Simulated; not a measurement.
# AuHgCl6Cs2, a composed functional: a self-consistent calculation at fixed positions

Program: an electronic-structure code (development build), plane waves with its own PAW datasets. The cell is a known structure type with other elements put in, at an estimated volume. It was generated, and needn't be a real material.

## Input

Lengths are in Å, energies in eV and positions fractional. Keys for the starting density, mixing and convergence are left out.

```yaml
crystal:
  lattice:
    - [0.0, 7.399874, 0.0]
    - [7.399874, 0.0, 0.0]
    - [3.699937, 3.699937, -5.413497]
  atoms:
    - { symbol: Au, position: [0.0, 0.0, 0.0] }
    - { symbol: Hg, position: [0.5, 0.5, 0.0] }
    - { symbol: Cl, position: [0.288, 0.288, 0.424] }
    - { symbol: Cl, position: [0.712, 0.712, 0.576] }
    - { symbol: Cs, position: [0.75, 0.25, 0.5] }
    - { symbol: Cs, position: [0.25, 0.75, 0.5] }
    - { symbol: Cl, position: [0.218, 0.218, 0.0] }
    - { symbol: Cl, position: [0.218, 0.782, 0.0] }
    - { symbol: Cl, position: [0.782, 0.782, 0.0] }
    - { symbol: Cl, position: [0.782, 0.218, 0.0] }
kpoints:
  mp_grid: { grid: [2, 2, 2], shift: [0, 0, 0] }
magnetization:
  spin_polarized: false
scf:
  occupations: { method: fermi_dirac }
hamiltonian:
  pseudopotentials: { kind: paw }
  xc:
    exchange: pbe
    correlation: pbe
    exx: { coeff: 0.148, omega: 0.102 }
basis:
  ecutwfc: 420
```

## Result

The hybrid ran on the mesh above. Its free energy and density were then corrected to a 3×3×4 mesh, by adding the change that a PBE run showed between the two meshes.

- Free energy: -44803.7114 eV per cell, -4480.3711 eV per atom (its zero depends on the PAW datasets)
- Valence electrons: 99
- k-points at the start of the run: 4
- Spin: not polarised

Electrons near each atom are the smooth valence density's integral over a sphere (radii in Å: Au 1.40, Hg 1.40, Cl 1.28, Cs 1.40). The spheres may overlap, only waves up to 11 Å⁻¹ are summed, and the values aren't ionic charges.

| Atom | Electrons |
|---|---|
| Au 1 | 18.15 |
| Hg 2 | 18.64 |
| Cl 3 | 6.27 |
| Cl 4 | 6.27 |
| Cs 5 | 6.68 |
| Cs 6 | 6.68 |
| Cl 7 | 6.31 |
| Cl 8 | 6.31 |
| Cl 9 | 6.31 |
| Cl 10 | 6.31 |

Long-wave Fourier components of the smooth valence density, as its integral over the cell times exp(-iG·r), in electrons:

| h k l | d, Å | Re | Im |
|---|---|---|---|
| 0 1 0 | 6.109 | 1.09 | 0.00 |
| 0 1 1 | 6.109 | 1.09 | 0.00 |
| 1 0 0 | 6.109 | 1.09 | 0.00 |
| 1 0 1 | 6.109 | 1.09 | 0.00 |
| 0 0 1 | 5.413 | 33.5 | 0.00 |
| 1 1 1 | 5.232 | 32.7 | 0.00 |
| 1 -1 0 | 5.232 | 32.7 | 0.00 |
| 1 1 0 | 3.762 | 29.4 | 0.00 |
| 1 1 2 | 3.762 | 29.4 | 0.00 |
| 1 -1 1 | 3.762 | 29.4 | 0.00 |
| 1 -1 -1 | 3.762 | 29.4 | 0.00 |
| 0 2 1 | 3.700 | 28.7 | 0.00 |
| 2 0 1 | 3.700 | 28.7 | 0.00 |
| 0 1 2 | 3.244 | 7.44 | 0.00 |

This state isn't known to be the ground state.
